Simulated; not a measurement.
# Si4Ti2, a composed functional: a self-consistent calculation at fixed positions

Program: an electronic-structure code (development build), plane waves with its own PAW datasets. The cell is a known structure type with other elements put in, at an estimated volume. It was generated, and needn't be a real material.

## Input

Lengths are in Å, energies in eV and positions fractional. Keys for the starting density, mixing and convergence are left out.

```yaml
crystal:
  lattice:
    - [5.547235, 0.0, 0.0]
    - [0.0, 3.421491, 0.0]
    - [0.0, 0.0, 4.830692]
  atoms:
    - { symbol: Si, position: [0.059, 0.25, 0.639] }
    - { symbol: Si, position: [0.441, 0.25, 0.639] }
    - { symbol: Si, position: [0.559, 0.75, 0.361] }
    - { symbol: Si, position: [0.941, 0.75, 0.361] }
    - { symbol: Ti, position: [0.25, 0.25, 0.1508], spin: 1.0 }
    - { symbol: Ti, position: [0.75, 0.75, 0.8492], spin: 1.0 }
kpoints:
  mp_grid: { grid: [2, 3, 2], shift: [0, 0, 0] }
magnetization:
  spin_polarized: true
scf:
  occupations: { method: cold, width: 0.2701 }
hamiltonian:
  pseudopotentials: { kind: paw }
  xc:
    exchange: pbe
    correlation: pbe
    exx: { coeff: 0.151, omega: 0.33 }
basis:
  ecutwfc: 420
```

## Result

The hybrid ran on the mesh above. Its free energy and density were then corrected to a 3×5×4 mesh, by adding the change that a PBE run showed between the two meshes.

- Free energy: -7544.5895 eV per cell, -1257.4316 eV per atom (its zero depends on the PAW datasets)
- Valence electrons: 40
- k-points at the start of the run: 8
- Spin: collinear, with every site's spin moment under 0.01 μB

Electrons near each atom are the smooth valence density's integral over a sphere (radii in Å: Si 1.40, Ti 1.40). The spheres may overlap, only waves up to 11 Å⁻¹ are summed, and the values aren't ionic charges.

| Atom | Electrons |
|---|---|
| Si 1 | 4.05 |
| Si 2 | 4.05 |
| Si 3 | 4.05 |
| Si 4 | 4.05 |
| Ti 5 | 11.02 |
| Ti 6 | 11.02 |

Long-wave Fourier components of the smooth valence density, as its integral over the cell times exp(-iG·r), in electrons:

| h k l | d, Å | Re | Im |
|---|---|---|---|
| 0 0 1 | 4.831 | 4.86 | 0.00 |
| 1 0 1 | 3.643 | -11.7 | 0.00 |
| 1 0 -1 | 3.643 | 11.7 | 0.00 |
| 1 1 0 | 2.912 | -15.7 | 0.00 |
| 1 -1 0 | 2.912 | 15.7 | 0.00 |
| 0 1 1 | 2.792 | -8.45 | 0.00 |
| 0 1 -1 | 2.792 | 8.45 | 0.00 |
| 2 0 0 | 2.774 | -11.1 | 0.00 |
| 1 1 1 | 2.494 | -6.50 | 0.00 |
| 1 1 -1 | 2.494 | -6.50 | 0.00 |
| 1 -1 1 | 2.494 | 6.50 | 0.00 |
| 1 -1 -1 | 2.494 | 6.50 | 0.00 |
| 0 0 2 | 2.415 | -4.13 | 0.00 |
| 2 0 1 | 2.405 | -7.72 | 0.00 |

This state isn't known to be the ground state.
